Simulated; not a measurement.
# SbBaF6, r2SCAN: a self-consistent calculation at fixed positions

Program: an electronic-structure code (development build), plane waves with its own PAW datasets. The cell is a known structure type with other elements put in, at an estimated volume. It was generated, and needn't be a real material.

## Input

Lengths are in Å, energies in eV and positions fractional. Keys for the starting density, mixing and convergence are left out.

```yaml
crystal:
  lattice:
    - [4.908238, 0.0, 0.0]
    - [-0.684796, 4.860232, 0.0]
    - [-0.684796, -0.788041, 4.795917]
  atoms:
    - { symbol: Sb, position: [0.0, 0.0, 0.0] }
    - { symbol: Ba, position: [0.5, 0.5, 0.5] }
    - { symbol: F, position: [0.741, 0.741, 0.086] }
    - { symbol: F, position: [0.086, 0.741, 0.741] }
    - { symbol: F, position: [0.741, 0.086, 0.741] }
    - { symbol: F, position: [0.259, 0.259, 0.914] }
    - { symbol: F, position: [0.259, 0.914, 0.259] }
    - { symbol: F, position: [0.914, 0.259, 0.259] }
kpoints:
  mp_grid: { grid: [4, 4, 4], shift: [0.0, 0.0, 0.0] }
magnetization:
  spin_polarized: false
scf:
  occupations: { method: fermi_dirac }
  lower_state_search: "off"
hamiltonian:
  pseudopotentials: { kind: paw }
  xc: r2scan
basis:
  ecutwfc: 500
```

## Result

- Free energy: -17325.2576 eV per cell, -2165.6572 eV per atom (its zero depends on the PAW datasets)
- Energy extrapolated to zero smearing: -17325.2173 eV per cell
- Valence electrons: 67
- k-points at the start of the run: 13
- Spin: not polarised

Electrons near each atom are the smooth valence density's integral over a sphere (radii in Å: Sb 1.40, Ba 1.40, F 0.96). The spheres may overlap, only waves up to 11 Å⁻¹ are summed, and the values aren't ionic charges.

| Atom | Electrons |
|---|---|
| Sb 1 | 15.67 |
| Ba 2 | 7.31 |
| F 3 | 6.87 |
| F 4 | 6.87 |
| F 5 | 6.87 |
| F 6 | 6.87 |
| F 7 | 6.87 |
| F 8 | 6.87 |

Long-wave Fourier components of the smooth valence density, as its integral over the cell times exp(-iG·r), in electrons:

| h k l | d, Å | Re | Im |
|---|---|---|---|
| 1 0 0 | 4.796 | 14.9 | 0.00 |
| 0 0 1 | 4.796 | 14.9 | 0.00 |
| 0 1 0 | 4.796 | 14.9 | 0.00 |
| 0 1 -1 | 3.705 | 13.2 | 0.00 |
| 1 -1 0 | 3.705 | 13.2 | 0.00 |
| 1 0 -1 | 3.705 | 13.2 | 0.00 |
| 1 0 1 | 3.146 | 12.0 | 0.00 |
| 0 1 1 | 3.146 | 12.0 | 0.00 |
| 1 1 0 | 3.146 | 12.0 | 0.00 |
| 1 1 -1 | 2.932 | 15.3 | 0.00 |
| 1 -1 1 | 2.932 | 15.3 | 0.00 |
| 1 -1 -1 | 2.932 | 15.3 | 0.00 |
| 1 1 1 | 2.406 | -20.9 | 0.00 |
| 2 0 0 | 2.398 | -5.17 | 0.00 |

This state isn't known to be the ground state.
